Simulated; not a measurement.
# Lu2Pb4, r2SCAN: a self-consistent calculation at fixed positions

Program: an electronic-structure code (development build), plane waves with its own PAW datasets. The cell is a known structure type with other elements put in, at an estimated volume, with no exact symmetry. It was generated, and needn't be a real material.

## Input

Lengths are in Å, energies in eV and positions fractional. Keys for the starting density, mixing and convergence are left out.

```yaml
crystal:
  lattice:
    - [0.00414405, 7.65583417, 0.00207454]
    - [3.81735854, 0.00207152, -0.00181635]
    - [1.91293132, 1.91315836, -6.74653987]
  atoms:
    - { symbol: Lu, position: [0.995245, 0.022334, 0.989631] }
    - { symbol: Lu, position: [0.495856, 0.003574, 0.001186] }
    - { symbol: Pb, position: [0.165282, 0.338721, 0.336838] }
    - { symbol: Pb, position: [0.665515, 0.329763, 0.337167] }
    - { symbol: Pb, position: [0.32911, 0.671748, 0.668082] }
    - { symbol: Pb, position: [0.82505, 0.671766, 0.662178] }
kpoints:
  mp_grid: { grid: [3, 5, 3], shift: [0.0, 0.0, 0.0] }
magnetization:
  spin_polarized: false
scf:
  occupations: { method: tetrahedron }
  lower_state_search: "off"
hamiltonian:
  pseudopotentials: { kind: paw }
  xc: r2scan
basis:
  ecutwfc: 500
```

## Result

- Free energy: -77171.2280 eV per cell, -12861.8713 eV per atom (its zero depends on the PAW datasets)
- Valence electrons: 106
- k-points at the start of the run: 23
- Spin: not polarised

Electrons near each atom are the smooth valence density's integral over a sphere (radii in Å: Lu 1.40, Pb 1.40). The spheres may overlap, only waves up to 11 Å⁻¹ are summed, and the values aren't ionic charges.

| Atom | Electrons |
|---|---|
| Lu 1 | 22.62 |
| Lu 2 | 22.62 |
| Pb 3 | 11.96 |
| Pb 4 | 11.97 |
| Pb 5 | 11.98 |
| Pb 6 | 11.97 |

Long-wave Fourier components of the smooth valence density, as its integral over the cell times exp(-iG·r), in electrons:

| h k l | d, Å | Re | Im |
|---|---|---|---|
| 1 0 0 | 7.366 | -0.27 | 0.24 |
| 0 0 1 | 6.746 | 20.4 | 1.48 |
| 1 0 1 | 5.829 | -0.06 | 0.92 |
| 1 0 -1 | 4.412 | -0.10 | -1.47 |
| 2 0 0 | 3.683 | 18.7 | 1.22 |
| 2 0 1 | 3.682 | 21.1 | 2.54 |
| 0 1 1 | 3.674 | 19.8 | -1.53 |
| 0 1 0 | 3.672 | 19.9 | -2.73 |
| 1 0 2 | 3.442 | 0.43 | 3.23 |
| 1 1 1 | 3.391 | 0.81 | -0.71 |
| 1 -1 0 | 3.387 | -0.49 | 2.56 |
| 0 0 2 | 3.373 | 20.6 | 2.32 |
| 1 1 0 | 3.194 | -0.10 | -1.77 |
| 1 -1 -1 | 3.194 | -0.06 | 0.52 |

This state isn't known to be the ground state.
